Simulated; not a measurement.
# Lu2Cu2V2O8, r2SCAN: a self-consistent calculation at fixed positions

Program: an electronic-structure code (development build), plane waves with its own PAW datasets. The cell is a known structure type with other elements put in, at an estimated volume. It was generated, and needn't be a real material.

## Input

Lengths are in Å, energies in eV and positions fractional. Keys for the starting density, mixing and convergence are left out.

```yaml
crystal:
  lattice:
    - [0.0, 6.164077, 0.0]
    - [6.008091, 0.0, 0.0]
    - [3.004046, 3.082038, -4.646667]
  atoms:
    - { symbol: Lu, position: [0.0, 0.0, 0.5] }
    - { symbol: Lu, position: [0.0, 0.5, 0.5] }
    - { symbol: Cu, position: [0.0, 0.0, 0.0] }
    - { symbol: Cu, position: [0.5, 0.0, 0.0] }
    - { symbol: V, position: [0.636, 0.386, 0.228] }
    - { symbol: V, position: [0.364, 0.614, 0.772] }
    - { symbol: O, position: [0.2912, 0.2748, 0.4504] }
    - { symbol: O, position: [0.7584, 0.2748, 0.4504] }
    - { symbol: O, position: [0.7088, 0.7252, 0.5496] }
    - { symbol: O, position: [0.2416, 0.7252, 0.5496] }
    - { symbol: O, position: [0.2493, 0.2345, 0.0014] }
    - { symbol: O, position: [0.2493, 0.7641, 0.0014] }
    - { symbol: O, position: [0.7507, 0.2359, 0.9986] }
    - { symbol: O, position: [0.7507, 0.7655, 0.9986] }
kpoints:
  mp_grid: { grid: [4, 4, 4], shift: [0.0, 0.0, 0.5] }
magnetization:
  spin_polarized: false
scf:
  occupations: { method: fermi_dirac, width: 0.053 }
  lower_state_search: "off"
hamiltonian:
  pseudopotentials: { kind: paw }
  xc: r2scan
basis:
  ecutwfc: 500
```

## Result

- Free energy: -53143.9260 eV per cell, -3795.9947 eV per atom (its zero depends on the PAW datasets)
- Energy extrapolated to zero smearing: -53143.8560 eV per cell
- Valence electrons: 162
- k-points at the start of the run: 17
- Spin: not polarised

Electrons near each atom are the smooth valence density's integral over a sphere (radii in Å: Lu 1.40, Cu 1.40, V 1.40, O 0.95). The spheres may overlap, only waves up to 11 Å⁻¹ are summed, and the values aren't ionic charges.

| Atom | Electrons |
|---|---|
| Lu 1 | 23.12 |
| Lu 2 | 23.12 |
| Cu 3 | 18.59 |
| Cu 4 | 18.59 |
| V 5 | 13.39 |
| V 6 | 13.39 |
| O 7 | 5.79 |
| O 8 | 5.79 |
| O 9 | 5.79 |
| O 10 | 5.79 |
| O 11 | 5.71 |
| O 12 | 5.71 |
| O 13 | 5.71 |
| O 14 | 5.71 |

Long-wave Fourier components of the smooth valence density, as its integral over the cell times exp(-iG·r), in electrons:

| h k l | d, Å | Re | Im |
|---|---|---|---|
| 1 0 0 | 5.137 | 26.5 | 0.00 |
| 1 0 1 | 5.137 | -26.5 | 0.00 |
| 0 1 0 | 5.045 | 16.7 | 0.00 |
| 0 1 1 | 5.045 | 16.7 | 0.00 |
| 0 0 1 | 4.647 | -4.08 | 0.00 |
| 1 1 0 | 3.157 | 17.3 | 0.00 |
| 1 -1 1 | 3.157 | -17.3 | 0.00 |
| 1 -1 -1 | 3.157 | 17.3 | 0.00 |
| 1 1 2 | 3.157 | -17.3 | 0.00 |
| 2 0 1 | 3.082 | -22.4 | 0.00 |
| 0 2 1 | 3.004 | 11.5 | 0.00 |
| 1 0 -1 | 2.768 | -44.0 | 0.00 |
| 1 0 2 | 2.768 | 44.0 | 0.00 |
| 0 1 2 | 2.753 | 45.7 | 0.00 |

This state isn't known to be the ground state.
